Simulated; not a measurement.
# Pb6Ca2, BLYP: a self-consistent calculation at fixed positions

Program: an electronic-structure code (development build), plane waves with its own PAW datasets. The cell is a crystal's, with a point defect. It was generated, and needn't be a real material.

## Input

Lengths are in Å, energies in eV and positions fractional. Keys for the starting density, mixing and convergence are left out.

```yaml
crystal:
  lattice:
    - [10.107627, -0.132506, -0.030077]
    - [-0.066253, 4.869222, -0.037235]
    - [-0.015038, -0.037235, 4.96425]
  atoms:
    - { symbol: Pb, position: [0.993561, 0.973696, 0.012501] }
    - { symbol: Ca, position: [0.497817, 0.008304, 0.979222] }
    - { symbol: Pb, position: [0.990767, 0.454967, 0.518491] }
    - { symbol: Pb, position: [0.500086, 0.556341, 0.498454] }
    - { symbol: Pb, position: [0.259526, 0.985319, 0.516155] }
    - { symbol: Pb, position: [0.729582, 0.998092, 0.444883] }
    - { symbol: Pb, position: [0.265996, 0.467436, 0.99041] }
    - { symbol: Ca, position: [0.742015, 0.500743, 0.974901] }
kpoints:
  mp_grid: { grid: [2, 4, 4], shift: [0.5, 0.0, 0.5] }
magnetization:
  spin_polarized: false
scf:
  occupations: { method: fermi_dirac }
  lower_state_search: "off"
hamiltonian:
  pseudopotentials: { kind: paw }
  xc: blyp
basis:
  ecutwfc: 420
```

## Result

- Free energy: -75254.6025 eV per cell, -9406.8253 eV per atom (its zero depends on the PAW datasets)
- Energy extrapolated to zero smearing: -75254.5267 eV per cell
- Valence electrons: 104
- k-points at the start of the run: 16
- Spin: not polarised

Electrons near each atom are the smooth valence density's integral over a sphere (radii in Å: Pb 1.40, Ca 1.40). The spheres may overlap, only waves up to 11 Å⁻¹ are summed, and the values aren't ionic charges.

| Atom | Electrons |
|---|---|
| Pb 1 | 11.98 |
| Ca 2 | 8.48 |
| Pb 3 | 12.00 |
| Pb 4 | 12.13 |
| Pb 5 | 12.03 |
| Pb 6 | 12.12 |
| Pb 7 | 12.01 |
| Ca 8 | 8.44 |

Long-wave Fourier components of the smooth valence density, as its integral over the cell times exp(-iG·r), in electrons:

| h k l | d, Å | Re | Im |
|---|---|---|---|
| 1 0 0 | 10.105 | -0.48 | -2.65 |
| 2 0 0 | 5.052 | 0.58 | 2.26 |
| 0 0 1 | 4.964 | -5.91 | 0.56 |
| 0 1 0 | 4.867 | 1.14 | 1.09 |
| 1 0 -1 | 4.466 | -0.35 | -2.56 |
| 1 0 1 | 4.444 | 7.53 | -2.93 |
| 1 -1 0 | 4.432 | 3.28 | 6.67 |
| 1 1 0 | 4.340 | 0.88 | -1.70 |
| 2 -1 0 | 3.553 | -4.72 | -4.91 |
| 2 0 -1 | 3.552 | 0.41 | 0.51 |
| 2 0 1 | 3.530 | -1.58 | 3.62 |
| 0 1 -1 | 3.502 | -0.78 | 2.19 |
| 2 1 0 | 3.459 | -3.68 | 0.18 |
| 0 1 1 | 3.449 | 0.23 | -6.33 |

This state isn't known to be the ground state.
